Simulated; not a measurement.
# Pr2CoHAlC, r2SCAN: a self-consistent calculation at fixed positions

Program: an electronic-structure code (development build), plane waves with its own PAW datasets. The cell is a crystal's, with a point defect. It was generated, and needn't be a real material.

## Input

Lengths are in Å, energies in eV and positions fractional. Keys for the starting density, mixing and convergence are left out.

```yaml
crystal:
  lattice:
    - [-2.017928, 3.137773, 4.350538]
    - [4.071671, -0.019741, 0.030371]
    - [1.988691, 3.138035, -4.364369]
  atoms:
    - { symbol: Pr, position: [0.194699, 0.69644, 0.804444] }
    - { symbol: Pr, position: [0.794193, 0.298348, 0.20788] }
    - { symbol: Co, position: [0.303703, 0.020195, 0.301502] }
    - { symbol: H, position: [0.690695, 0.995576, 0.699241] }
    - { symbol: Al, position: [0.496888, 0.494966, 0.484375] }
    - { symbol: C, position: [0.996638, 0.004452, 0.00107] }
kpoints:
  mp_grid: { grid: [4, 5, 4], shift: [0.5, 0.5, 0.5] }
magnetization:
  spin_polarized: false
scf:
  occupations: { method: fermi_dirac }
  lower_state_search: standard
hamiltonian:
  pseudopotentials: { kind: paw }
  xc: r2scan
basis:
  ecutwfc: 500
```

## Result

- Free energy: -19833.2663 eV per cell, -3305.5444 eV per atom (its zero depends on the PAW datasets)
- Energy extrapolated to zero smearing: -19832.9562 eV per cell
- Valence electrons: 51
- k-points at the start of the run: 40
- Spin: not polarised

Electrons near each atom are the smooth valence density's integral over a sphere (radii in Å: Pr 1.40, Co 1.39, H 0.66, Al 1.40, C 1.06). The spheres may overlap, only waves up to 11 Å⁻¹ are summed, and the values aren't ionic charges.

| Atom | Electrons |
|---|---|
| Pr 1 | 10.37 |
| Pr 2 | 10.38 |
| Co 3 | 16.99 |
| H 4 | 0.49 |
| Al 5 | 2.19 |
| C 6 | 3.58 |

Long-wave Fourier components of the smooth valence density, as its integral over the cell times exp(-iG·r), in electrons:

| h k l | d, Å | Re | Im |
|---|---|---|---|
| 0 0 1 | 5.109 | 2.09 | -14.1 |
| 1 0 0 | 5.088 | 2.01 | -13.4 |
| 1 0 -1 | 4.372 | 6.53 | -1.23 |
| 0 1 0 | 3.712 | 11.9 | -1.95 |
| 1 -1 -1 | 3.670 | 12.2 | 1.65 |
| 1 -1 0 | 3.430 | -12.7 | -12.7 |
| 0 1 1 | 3.401 | -15.7 | -11.1 |
| 1 0 1 | 3.138 | 4.50 | 7.64 |
| 0 1 -1 | 2.719 | 7.62 | 11.4 |
| 1 1 0 | 2.697 | 4.31 | -9.58 |
| 2 -1 -1 | 2.679 | 7.00 | -10.1 |
| 1 -1 -2 | 2.671 | 4.70 | 10.8 |
| 1 0 -2 | 2.648 | -9.10 | 9.87 |
| 2 0 -1 | 2.639 | -9.69 | -11.1 |

This state isn't known to be the ground state.
